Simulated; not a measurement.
# O3CrCe, a composed functional +U: a self-consistent calculation at fixed positions

Program: an electronic-structure code (development build), plane waves with its own PAW datasets. The cell is a crystal's, with a point defect. It was generated, and needn't be a real material.

## Input

Lengths are in Å, energies in eV and positions fractional. Keys for the starting density, mixing and convergence are left out.

```yaml
crystal:
  lattice:
    - [3.889195, -0.095519, -0.031372]
    - [-0.095519, 3.988415, 0.030406]
    - [-0.031372, 0.030406, 4.022521]
  atoms:
    - { symbol: O, position: [0.509875, 0.477118, 0.017389] }
    - { symbol: O, position: [0.002157, 0.514919, 0.515229] }
    - { symbol: Cr, position: [0.516632, 0.996119, 0.493543] }
    - { symbol: O, position: [0.483996, 0.516766, 0.512001] }
    - { symbol: Ce, position: [0.974083, 0.026932, 0.009514] }
kpoints:
  mp_grid: { grid: [5, 5, 5], shift: [0.0, 0.0, 0.0] }
magnetization:
  spin_polarized: false
scf:
  occupations: { method: cold, width: 0.1183 }
hamiltonian:
  pseudopotentials: { kind: paw }
  xc:
    exchange: { pbe: { weight: 1.0, kappa: 0.847, mu: 0.2439 } }
    correlation: lyp
  hubbard:
    projectors: all-electron-ortho-atomic
    sites:
      - { species: Ce, l: f, u_eff: 2.28 }
      - { species: Cr, l: d, u_eff: 3.23 }
basis:
  ecutwfc: 420
```

## Result

- Free energy: -11683.3592 eV per cell, -2336.6718 eV per atom (its zero depends on the PAW datasets)
- Energy extrapolated to zero smearing: -11683.3559 eV per cell
- Valence electrons: 44
- k-points at the start of the run: 63
- Spin: not polarised

Electrons near each atom are the smooth valence density's integral over a sphere (radii in Å: O 0.95, Cr 1.40, Ce 1.40). The spheres may overlap, only waves up to 11 Å⁻¹ are summed, and the values aren't ionic charges.

| Atom | Electrons |
|---|---|
| O 1 | 5.48 |
| O 2 | 5.48 |
| Cr 3 | 13.66 |
| O 4 | 5.55 |
| Ce 5 | 9.36 |

Eigenvalues of the Hubbard occupation matrices (for one spin):

- Cr 3 3d: 0.10 0.17 0.55 0.81 0.83
- Ce 5 4f: 0.02 0.04 0.04 0.04 0.06 0.15 0.17

Long-wave Fourier components of the smooth valence density, as the integral over the cell of the density times exp(-iG·r), in electrons:

| h k l | d, Å | Re | Im |
|---|---|---|---|
| 0 0 1 | 4.022 | -9.21 | -0.55 |
| 0 1 0 | 3.985 | 2.50 | -0.59 |
| 1 0 0 | 3.885 | -9.25 | 1.98 |
| 1 -1 0 | 2.852 | -1.12 | 2.21 |
| 0 1 1 | 2.852 | -1.07 | -3.31 |
| 1 0 -1 | 2.816 | 8.37 | -0.22 |
| 0 1 -1 | 2.810 | -0.81 | -1.49 |
| 1 0 1 | 2.773 | 8.46 | 1.11 |
| 1 1 0 | 2.717 | -1.02 | 1.47 |
| 1 -1 -1 | 2.350 | 13.8 | -1.00 |
| 1 -1 1 | 2.303 | 13.5 | -1.62 |
| 1 1 -1 | 2.252 | 13.4 | -0.38 |
| 1 1 1 | 2.251 | 13.3 | -0.93 |
| 0 0 2 | 2.011 | 16.8 | -1.33 |

This state isn't known to be the ground state. Spin polarisation was switched off, and a magnetic state may lie much lower.
